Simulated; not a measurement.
# In2Ce4Ge4Gd2Pb6, PBE: a self-consistent calculation at fixed positions

Program: an electronic-structure code (development build), plane waves with its own PAW datasets. The cell is a stack of two films. It was generated, and needn't be a real material.

## Input

Lengths are in Å, energies in eV and positions fractional. Keys for the starting density, mixing and convergence are left out.

```yaml
crystal:
  lattice:
    - [4.736437, 0.131733, -0.044754]
    - [-0.205858, -7.220838, 0.136481]
    - [-0.148836, -0.290453, 14.87607]
  atoms:
    - { symbol: In, position: [0.220791, 0.747606, 0.223374] }
    - { symbol: In, position: [0.209664, 0.232564, 0.469473] }
    - { symbol: Ce, position: [0.700813, 0.41631, 0.299911] }
    - { symbol: Ce, position: [0.689543, 0.891629, 0.374997] }
    - { symbol: Ce, position: [0.70783, 0.044076, 0.133916] }
    - { symbol: Ce, position: [0.710714, 0.562272, 0.075781] }
    - { symbol: Ge, position: [0.168593, 0.622602, 0.407871] }
    - { symbol: Ge, position: [0.191198, 0.108058, 0.282296] }
    - { symbol: Ge, position: [0.172863, 0.836597, 0.041429] }
    - { symbol: Ge, position: [0.183116, 0.31821, 0.167042] }
    - { symbol: Gd, position: [0.509548, 0.779937, 0.574778] }
    - { symbol: Gd, position: [0.534459, 0.249941, 0.809486] }
    - { symbol: Pb, position: [0.556884, 0.215122, 0.57978] }
    - { symbol: Pb, position: [0.506166, 0.764083, 0.783797] }
    - { symbol: Pb, position: [0.004557, 0.005409, 0.696453] }
    - { symbol: Pb, position: [0.014875, 0.490325, 0.933029] }
    - { symbol: Pb, position: [0.013822, 0.509656, 0.68108] }
    - { symbol: Pb, position: [0.022844, 0.006186, 0.924911] }
kpoints:
  mp_grid: { grid: [4, 3, 2], shift: [0.5, 0.5, 0.5] }
magnetization:
  spin_polarized: false
scf:
  occupations: { method: fermi_dirac }
  lower_state_search: "off"
hamiltonian:
  pseudopotentials: { kind: paw }
  xc: pbe
basis:
  ecutwfc: 420
```

## Result

- Free energy: -144767.8888 eV per cell, -8042.6605 eV per atom (its zero depends on the PAW datasets)
- Energy extrapolated to zero smearing: -144766.5603 eV per cell
- Valence electrons: 250
- k-points at the start of the run: 12
- Spin: not polarised

Electrons near each atom are the smooth valence density's integral over a sphere (radii in Å: In 1.40, Ce 1.40, Ge 1.40, Gd 1.40, Pb 1.40). The spheres may overlap, only waves up to 11 Å⁻¹ are summed, and the values aren't ionic charges.

| Atom | Electrons |
|---|---|
| In 1 | 11.53 |
| In 2 | 11.67 |
| Ce 3 | 9.33 |
| Ce 4 | 9.37 |
| Ce 5 | 9.35 |
| Ce 6 | 9.45 |
| Ge 7 | 12.88 |
| Ge 8 | 13.14 |
| Ge 9 | 13.35 |
| Ge 10 | 13.12 |
| Gd 11 | 15.90 |
| Gd 12 | 15.80 |
| Pb 13 | 12.33 |
| Pb 14 | 12.05 |
| Pb 15 | 12.08 |
| Pb 16 | 12.15 |
| Pb 17 | 12.01 |
| Pb 18 | 12.28 |

Long-wave Fourier components of the smooth valence density, as its integral over the cell times exp(-iG·r), in electrons:

| h k l | d, Å | Re | Im |
|---|---|---|---|
| 0 0 1 | 14.866 | -2.22 | -3.29 |
| 0 0 2 | 7.433 | -14.8 | -7.67 |
| 0 1 0 | 7.208 | 9.48 | 1.73 |
| 0 1 1 | 6.584 | -0.10 | 5.33 |
| 0 1 -1 | 6.392 | -0.09 | 0.20 |
| 0 1 2 | 5.275 | 1.79 | 9.70 |
| 0 1 -2 | 5.080 | -7.49 | 16.8 |
| 0 0 3 | 4.955 | 0.75 | 1.75 |
| 1 0 0 | 4.730 | 9.63 | -28.3 |
| 1 0 -1 | 4.531 | 46.1 | 17.1 |
| 1 0 1 | 4.484 | 1.86 | -11.1 |
| 0 1 3 | 4.157 | 14.4 | 31.9 |
| 1 -1 0 | 4.060 | -8.53 | -0.99 |
| 1 0 -2 | 4.023 | 2.14 | -7.20 |

This state isn't known to be the ground state.
